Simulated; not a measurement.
# HoNi5, PBE +U: a self-consistent calculation at fixed positions

Program: an electronic-structure code (development build), plane waves with its own PAW datasets. The cell is strained, with displaced atoms. It was generated, and needn't be a real material.

## Input

Lengths are in Å, energies in eV and positions fractional. Keys for the starting density, mixing and convergence are left out.

```yaml
crystal:
  lattice:
    - [2.414073, 4.354763, 0.037687]
    - [-2.400474, 4.346911, -0.011685]
    - [0.040064, 0.012182, 3.938401]
  atoms:
    - { symbol: Ho, position: [0.997843, 0.006394, 0.995584] }
    - { symbol: Ni, position: [0.329896, 0.325894, 0.999559] }
    - { symbol: Ni, position: [0.670761, 0.660891, 0.998071] }
    - { symbol: Ni, position: [0.502834, 0.497532, 0.496861] }
    - { symbol: Ni, position: [0.509278, 0.984417, 0.496186] }
    - { symbol: Ni, position: [0.98754, 0.500126, 0.50271] }
kpoints:
  mp_grid: { grid: [4, 4, 5], shift: [0.0, 0.0, 0.0] }
magnetization:
  spin_polarized: true
scf:
  occupations: { method: fermi_dirac, width: 0.0579 }
hamiltonian:
  pseudopotentials: { kind: paw }
  xc: pbe
  hubbard:
    projectors: all-electron-ortho-atomic
    sites:
      - { species: Ho, l: f, u: 8.25, j: 0.91 }
      - { species: Ni, l: d, u: 4.36, j: 0.55 }
basis:
  ecutwfc: 420
```

## Result

- Free energy: -40511.5046 eV per cell, -6751.9174 eV per atom (its zero depends on the PAW datasets)
- Energy extrapolated to zero smearing: -40511.4873 eV per cell
- Valence electrons: 111
- k-points at the start of the run: 42
- Spin: collinear
- Total spin moment of the cell: about -1.9 μB

Electrons near each atom are the smooth valence density's integral over a sphere (radii in Å: Ho 1.40, Ni 1.38). The spheres may overlap, only waves up to 11 Å⁻¹ are summed, and the values aren't ionic charges. The spin moments are the program's own, from other spheres that don't overlap.

| Atom | Electrons | Spin moment, μB |
|---|---|---|
| Ho 1 | 18.76 | -4.09 |
| Ni 2 | 17.91 | 0.30 |
| Ni 3 | 18.00 | 0.29 |
| Ni 4 | 17.85 | 0.72 |
| Ni 5 | 17.93 | 0.64 |
| Ni 6 | 17.94 | 0.59 |

Long-wave Fourier components of the smooth valence density, as its integral over the cell times exp(-iG·r), in electrons:

| h k l | d, Å | Re | Im |
|---|---|---|---|
| 1 1 0 | 4.351 | -15.6 | -2.96 |
| 1 0 0 | 4.218 | -14.2 | 2.65 |
| 0 1 0 | 4.207 | -14.8 | -0.01 |
| 0 0 1 | 3.938 | 0.63 | 0.26 |
| 1 1 1 | 2.928 | 12.5 | 0.79 |
| 1 1 -1 | 2.911 | 12.2 | 0.61 |
| 1 0 1 | 2.909 | 13.5 | -0.79 |
| 0 1 -1 | 2.896 | 13.2 | -2.17 |
| 0 1 1 | 2.854 | 13.0 | -2.21 |
| 1 0 -1 | 2.849 | 13.5 | -2.93 |
| 2 1 0 | 2.488 | 23.9 | -1.12 |
| 1 2 0 | 2.481 | 23.7 | 0.32 |
| 1 -1 0 | 2.407 | 23.3 | 0.06 |
| 2 2 0 | 2.175 | 33.5 | 1.23 |

A later search on this cell and these settings reached a lower state, so the state above isn't the ground state. An open f shell has many self-consistent states, and a run often ends in a higher one.
